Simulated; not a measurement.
# Sn4Zn4Ba2, PBEsol: a self-consistent calculation at fixed positions

Program: an electronic-structure code (development build), plane waves with its own PAW datasets. The cell is strained, with displaced atoms. It was generated, and needn't be a real material.

## Input

Lengths are in Å, energies in eV and positions fractional. Keys for the starting density, mixing and convergence are left out.

```yaml
crystal:
  lattice:
    - [4.781543, 0.093767, 0.049215]
    - [0.093767, 4.795173, -0.006614]
    - [0.118893, -0.015979, 11.632365]
  atoms:
    - { symbol: Sn, position: [0.986019, 0.506205, 0.862457] }
    - { symbol: Sn, position: [0.495651, 0.973935, 0.123821] }
    - { symbol: Zn, position: [0.002283, 0.498393, 0.60894] }
    - { symbol: Zn, position: [0.490498, 0.002032, 0.382307] }
    - { symbol: Ba, position: [0.012082, 0.493278, 0.248198] }
    - { symbol: Ba, position: [0.500763, 0.00543, 0.747489] }
    - { symbol: Sn, position: [0.999392, 0.013702, 0.496152] }
    - { symbol: Sn, position: [0.507248, 0.504923, 0.507408] }
    - { symbol: Zn, position: [0.996748, 0.995668, 0.006974] }
    - { symbol: Zn, position: [0.498276, 0.488202, 0.012723] }
kpoints:
  mp_grid: { grid: [4, 4, 2], shift: [0.0, 0.0, 0.5] }
magnetization:
  spin_polarized: false
scf:
  occupations: { method: fermi_dirac }
  lower_state_search: "off"
hamiltonian:
  pseudopotentials: { kind: paw }
  xc: pbesol
basis:
  ecutwfc: 420
```

## Result

- Free energy: -48651.7984 eV per cell, -4865.1798 eV per atom (its zero depends on the PAW datasets)
- Energy extrapolated to zero smearing: -48651.7480 eV per cell
- Valence electrons: 124
- k-points at the start of the run: 16
- Spin: not polarised

Electrons near each atom are the smooth valence density's integral over a sphere (radii in Å: Sn 1.40, Zn 1.40, Ba 1.40). The spheres may overlap, only waves up to 11 Å⁻¹ are summed, and the values aren't ionic charges.

| Atom | Electrons |
|---|---|
| Sn 1 | 12.22 |
| Sn 2 | 12.33 |
| Zn 3 | 11.32 |
| Zn 4 | 11.23 |
| Ba 5 | 7.37 |
| Ba 6 | 7.37 |
| Sn 7 | 12.32 |
| Sn 8 | 12.32 |
| Zn 9 | 11.11 |
| Zn 10 | 11.12 |

Long-wave Fourier components of the smooth valence density, as its integral over the cell times exp(-iG·r), in electrons:

| h k l | d, Å | Re | Im |
|---|---|---|---|
| 0 0 1 | 11.630 | -2.93 | -0.83 |
| 0 0 2 | 5.815 | 32.0 | -3.51 |
| 0 1 0 | 4.792 | -0.14 | 0.45 |
| 1 0 0 | 4.778 | -0.04 | 0.10 |
| 1 0 1 | 4.452 | -2.63 | 17.2 |
| 0 1 -1 | 4.436 | 0.09 | 19.2 |
| 0 1 1 | 4.426 | 1.60 | -15.6 |
| 1 0 -1 | 4.388 | 0.81 | -16.2 |
| 0 0 3 | 3.877 | -5.89 | -4.00 |
| 1 0 2 | 3.730 | -1.12 | 3.37 |
| 0 1 -2 | 3.704 | -0.48 | -2.16 |
| 0 1 2 | 3.692 | 1.91 | 0.85 |
| 1 0 -2 | 3.655 | 0.17 | -1.89 |
| 1 1 0 | 3.452 | -8.36 | -2.51 |

This state isn't known to be the ground state.
